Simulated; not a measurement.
# Y4Tl4, r2SCAN: a self-consistent calculation at fixed positions

Program: an electronic-structure code (development build), plane waves with its own PAW datasets. The cell is strained, with displaced atoms. It was generated, and needn't be a real material.

## Input

Lengths are in Å, energies in eV and positions fractional. Keys for the starting density, mixing and convergence are left out.

```yaml
crystal:
  lattice:
    - [3.54447, 3.709674, -3.606452]
    - [-3.727699, 3.855143, 3.568691]
    - [3.795625, -0.110495, 3.747112]
  atoms:
    - { symbol: "Y", position: [0.2616, 0.258657, 0.457583] }
    - { symbol: "Y", position: [0.708399, 0.775036, 0.498453] }
    - { symbol: "Y", position: [0.541503, 0.963525, 0.020041] }
    - { symbol: "Y", position: [0.040142, 0.546035, 0.993757] }
    - { symbol: Tl, position: [0.023029, 0.978988, 0.024483] }
    - { symbol: Tl, position: [0.493159, 0.536253, 0.966854] }
    - { symbol: Tl, position: [0.806653, 0.267225, 0.516287] }
    - { symbol: Tl, position: [0.284407, 0.739971, 0.46822] }
kpoints:
  mp_grid: { grid: [3, 3, 4], shift: [0.0, 0.0, 0.5] }
magnetization:
  spin_polarized: false
scf:
  occupations: { method: fermi_dirac }
  lower_state_search: "off"
hamiltonian:
  pseudopotentials: { kind: paw }
  xc: r2scan
basis:
  ecutwfc: 500
```

## Result

- Free energy: -61273.8891 eV per cell, -7659.2361 eV per atom (its zero depends on the PAW datasets)
- Energy extrapolated to zero smearing: -61273.8003 eV per cell
- Valence electrons: 96
- k-points at the start of the run: 18
- Spin: not polarised

Electrons near each atom are the smooth valence density's integral over a sphere (radii in Å: Y 1.40, Tl 1.40). The spheres may overlap, only waves up to 11 Å⁻¹ are summed, and the values aren't ionic charges.

| Atom | Electrons |
|---|---|
| Y 1 | 8.86 |
| Y 2 | 9.02 |
| Y 3 | 9.00 |
| Y 4 | 8.93 |
| Tl 5 | 11.53 |
| Tl 6 | 11.59 |
| Tl 7 | 11.47 |
| Tl 8 | 11.62 |

Long-wave Fourier components of the smooth valence density, as its integral over the cell times exp(-iG·r), in electrons:

| h k l | d, Å | Re | Im |
|---|---|---|---|
| 0 1 0 | 6.156 | -0.64 | 8.45 |
| 1 0 0 | 5.997 | -1.55 | -2.63 |
| 0 0 1 | 5.330 | 0.16 | -3.43 |
| 1 -1 0 | 5.106 | 0.20 | 12.0 |
| 0 1 -1 | 4.114 | 0.33 | 11.0 |
| 1 0 -1 | 4.035 | 5.33 | -0.28 |
| 0 1 1 | 3.950 | 1.88 | 2.40 |
| 1 0 1 | 3.934 | -3.02 | -2.73 |
| 1 1 0 | 3.779 | 7.98 | -3.15 |
| 1 -1 1 | 3.710 | 7.85 | -4.26 |
| 1 -1 -1 | 3.665 | 8.15 | -4.09 |
| 1 1 -1 | 3.144 | 0.76 | 4.24 |
| 1 -2 0 | 3.136 | 5.53 | -0.45 |
| 0 2 0 | 3.078 | -1.96 | 1.17 |

This state isn't known to be the ground state.
